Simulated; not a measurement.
# KAlS2O8, PBE: a self-consistent calculation at fixed positions

Program: an electronic-structure code (development build), plane waves with its own PAW datasets. The cell matches entry 1011235 of the Crystallography Open Database, at 1.007 times its volume per atom.

## Input

Lengths are in Å, energies in eV and positions fractional. Keys for the starting density, mixing and convergence are left out.

```yaml
crystal:
  lattice:
    - [4.716982, 0.0, 0.0]
    - [-2.358491, 4.08503, 0.0]
    - [0.0, 0.0, 7.978575]
  atoms:
    - { symbol: K, position: [0.0, 0.0, 0.0] }
    - { symbol: Al, position: [0.0, 0.0, 0.5] }
    - { symbol: S, position: [0.3333, 0.6667, 0.222] }
    - { symbol: S, position: [0.6667, 0.3333, 0.778] }
    - { symbol: O, position: [0.3333, 0.6667, 0.016] }
    - { symbol: O, position: [0.6667, 0.3333, 0.984] }
    - { symbol: O, position: [0.328, 0.344, 0.317] }
    - { symbol: O, position: [0.656, 0.984, 0.317] }
    - { symbol: O, position: [0.016, 0.672, 0.317] }
    - { symbol: O, position: [0.344, 0.328, 0.683] }
    - { symbol: O, position: [0.984, 0.656, 0.683] }
    - { symbol: O, position: [0.672, 0.016, 0.683] }
kpoints:
  mp_grid: { grid: [5, 5, 3], shift: [0.0, 0.0, 0.0] }
magnetization:
  spin_polarized: false
scf:
  occupations: { method: fermi_dirac }
  lower_state_search: "off"
hamiltonian:
  pseudopotentials: { kind: paw }
  xc: pbe
basis:
  ecutwfc: 420
```

## Result

- Free energy: -8412.9630 eV per cell, -701.0802 eV per atom (its zero depends on the PAW datasets)
- Energy extrapolated to zero smearing: -8412.9630 eV per cell
- Valence electrons: 72
- k-points at the start of the run: 24
- Spin: not polarised

Electrons near each atom are the smooth valence density's integral over a sphere (radii in Å: K 1.40, Al 1.40, S 1.32, O 0.95). The spheres may overlap, only waves up to 11 Å⁻¹ are summed, and the values aren't ionic charges.

| Atom | Electrons |
|---|---|
| K 1 | 7.91 |
| Al 2 | 1.83 |
| S 3 | 7.03 |
| S 4 | 7.03 |
| O 5 | 5.62 |
| O 6 | 5.62 |
| O 7 | 5.65 |
| O 8 | 5.65 |
| O 9 | 5.65 |
| O 10 | 5.65 |
| O 11 | 5.65 |
| O 12 | 5.65 |

Long-wave Fourier components of the smooth valence density, as its integral over the cell times exp(-iG·r), in electrons:

| h k l | d, Å | Re | Im |
|---|---|---|---|
| 0 0 1 | 7.979 | 4.98 | 0.00 |
| 1 0 0 | 4.085 | -1.59 | 0.00 |
| 0 1 0 | 4.085 | -1.59 | 0.00 |
| 1 -1 0 | 4.085 | -1.59 | 0.00 |
| 0 0 2 | 3.989 | -9.63 | 0.00 |
| 1 0 1 | 3.636 | -7.16 | 0.00 |
| 1 0 -1 | 3.636 | 7.22 | 0.00 |
| 0 1 1 | 3.636 | 7.22 | 0.00 |
| 0 1 -1 | 3.636 | -7.16 | 0.00 |
| 1 -1 1 | 3.636 | 7.22 | 0.00 |
| 1 -1 -1 | 3.636 | -7.16 | 0.00 |
| 0 1 2 | 2.854 | 4.58 | 0.00 |
| 0 1 -2 | 2.854 | 1.12 | 0.00 |
| 1 0 2 | 2.854 | 1.12 | 0.00 |

This state isn't known to be the ground state.
